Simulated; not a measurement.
# LaO6Ba2Ru, r2SCAN: a self-consistent calculation at fixed positions

Program: an electronic-structure code (development build), plane waves with its own PAW datasets. The cell is strained, with displaced atoms. It was generated, and needn't be a real material.

## Input

Lengths are in Å, energies in eV and positions fractional. Keys for the starting density, mixing and convergence are left out.

```yaml
crystal:
  lattice:
    - [2.953286, 3.005737, 4.251473]
    - [2.971016, -2.979088, 4.236949]
    - [5.955121, -0.01453, 0.012567]
  atoms:
    - { symbol: La, position: [0.491281, 0.507651, 0.000787] }
    - { symbol: O, position: [0.215137, 0.746094, 0.292432] }
    - { symbol: O, position: [0.787823, 0.258129, 0.701631] }
    - { symbol: O, position: [0.805435, 0.250198, 0.229418] }
    - { symbol: O, position: [0.203228, 0.747632, 0.757943] }
    - { symbol: Ba, position: [0.737977, 0.752888, 0.260581] }
    - { symbol: Ba, position: [0.237836, 0.263388, 0.746829] }
    - { symbol: Ru, position: [0.016179, 0.986999, 0.500081] }
    - { symbol: O, position: [0.261738, 0.185492, 0.279271] }
    - { symbol: O, position: [0.733882, 0.814272, 0.712683] }
kpoints:
  mp_grid: { grid: [4, 4, 4], shift: [0.0, 0.5, 0.5] }
magnetization:
  spin_polarized: false
scf:
  occupations: { method: fermi_dirac, width: 0.0172 }
  lower_state_search: "off"
hamiltonian:
  pseudopotentials: { kind: paw }
  xc: r2scan
basis:
  ecutwfc: 500
```

## Result

- Free energy: -27505.3399 eV per cell, -2750.5340 eV per atom (its zero depends on the PAW datasets)
- Energy extrapolated to zero smearing: -27505.3346 eV per cell
- Valence electrons: 83
- k-points at the start of the run: 32
- Spin: not polarised

Electrons near each atom are the smooth valence density's integral over a sphere (radii in Å: La 1.40, O 0.95, Ba 1.40, Ru 1.40). The spheres may overlap, only waves up to 11 Å⁻¹ are summed, and the values aren't ionic charges.

| Atom | Electrons |
|---|---|
| La 1 | 8.53 |
| O 2 | 5.75 |
| O 3 | 5.69 |
| O 4 | 5.69 |
| O 5 | 5.76 |
| Ba 6 | 7.36 |
| Ba 7 | 7.36 |
| Ru 8 | 16.00 |
| O 9 | 5.74 |
| O 10 | 5.70 |

Long-wave Fourier components of the smooth valence density, as the integral over the cell of the density times exp(-iG·r), in electrons:

| h k l | d, Å | Re | Im |
|---|---|---|---|
| 1 0 0 | 4.906 | 10.5 | -1.71 |
| 0 0 1 | 4.876 | -10.4 | -0.09 |
| 0 1 0 | 4.872 | 8.86 | 1.33 |
| 1 1 1 | 4.869 | -9.36 | 0.14 |
| 1 1 0 | 4.238 | 17.4 | -1.07 |
| 0 1 1 | 4.233 | -17.9 | -2.16 |
| 1 0 1 | 4.210 | -17.5 | 1.10 |
| 1 0 -1 | 3.004 | -11.6 | 0.26 |
| 2 1 1 | 2.993 | -12.2 | 0.93 |
| 1 -1 0 | 2.992 | 10.4 | -0.05 |
| 1 2 1 | 2.986 | -12.0 | -0.11 |
| 0 1 -1 | 2.981 | -12.2 | -0.61 |
| 1 1 2 | 2.978 | 11.5 | -0.43 |
| 2 1 0 | 2.562 | 12.0 | -1.58 |

This state isn't known to be the ground state.
